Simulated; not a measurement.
# LaB6GaAg, revPBE: a self-consistent calculation at fixed positions

Program: an electronic-structure code (development build), plane waves with its own PAW datasets. The cell is a stack of two films. It was generated, and needn't be a real material.

## Input

Lengths are in Å, energies in eV and positions fractional. Keys for the starting density, mixing and convergence are left out.

```yaml
crystal:
  lattice:
    - [3.670918, 0.000157, 0.000203]
    - [-0.000157, -3.673397, -0.00093]
    - [0.000446, 0.00204, 8.05945]
  atoms:
    - { symbol: La, position: [0.052443, 0.361347, 0.229134] }
    - { symbol: B, position: [0.538414, 0.540923, 0.578268] }
    - { symbol: B, position: [0.227108, 0.847359, 0.571777] }
    - { symbol: B, position: [0.572215, 0.14828, 0.561213] }
    - { symbol: B, position: [0.828247, 0.831974, 0.567112] }
    - { symbol: B, position: [0.533659, 0.836905, 0.360055] }
    - { symbol: B, position: [0.53648, 0.858493, 0.096238] }
    - { symbol: Ga, position: [0.206817, 0.72286, 0.908261] }
    - { symbol: Ag, position: [0.698083, 0.237571, 0.775113] }
kpoints:
  mp_grid: { grid: [5, 5, 3], shift: [0.0, 0.5, 0.5] }
magnetization:
  spin_polarized: false
scf:
  occupations: { method: fermi_dirac, width: 0.1244 }
  lower_state_search: "off"
hamiltonian:
  pseudopotentials: { kind: paw }
  xc: revpbe
basis:
  ecutwfc: 420
```

## Result

- Free energy: -18571.1995 eV per cell, -2063.4666 eV per atom (its zero depends on the PAW datasets)
- Energy extrapolated to zero smearing: -18571.0965 eV per cell
- Valence electrons: 61
- k-points at the start of the run: 38
- Spin: not polarised

Electrons near each atom are the smooth valence density's integral over a sphere (radii in Å: La 1.40, B 1.15, Ga 1.40, Ag 1.40). The spheres may overlap, only waves up to 11 Å⁻¹ are summed, and the values aren't ionic charges.

| Atom | Electrons |
|---|---|
| La 1 | 8.34 |
| B 2 | 4.06 |
| B 3 | 3.60 |
| B 4 | 4.33 |
| B 5 | 4.06 |
| B 6 | 2.73 |
| B 7 | 2.63 |
| Ga 8 | 12.14 |
| Ag 9 | 18.58 |

Long-wave Fourier components of the smooth valence density, as its integral over the cell times exp(-iG·r), in electrons:

| h k l | d, Å | Re | Im |
|---|---|---|---|
| 0 0 1 | 8.059 | 4.95 | 15.9 |
| 0 0 2 | 4.030 | -10.2 | 6.32 |
| 0 1 0 | 3.673 | -0.84 | -3.51 |
| 1 0 0 | 3.671 | -2.55 | 3.94 |
| 0 1 -1 | 3.343 | -7.83 | 1.57 |
| 0 1 1 | 3.342 | 3.12 | 6.14 |
| 1 0 1 | 3.341 | -5.47 | -12.9 |
| 1 0 -1 | 3.341 | 12.6 | -0.65 |
| 0 1 -2 | 2.715 | 5.18 | 18.9 |
| 0 1 2 | 2.714 | -2.24 | 16.7 |
| 1 0 2 | 2.714 | 4.67 | -10.9 |
| 1 0 -2 | 2.714 | -4.11 | -13.4 |
| 0 0 3 | 2.687 | -8.35 | 4.40 |
| 1 -1 0 | 2.597 | -20.4 | -0.27 |

This state isn't known to be the ground state.
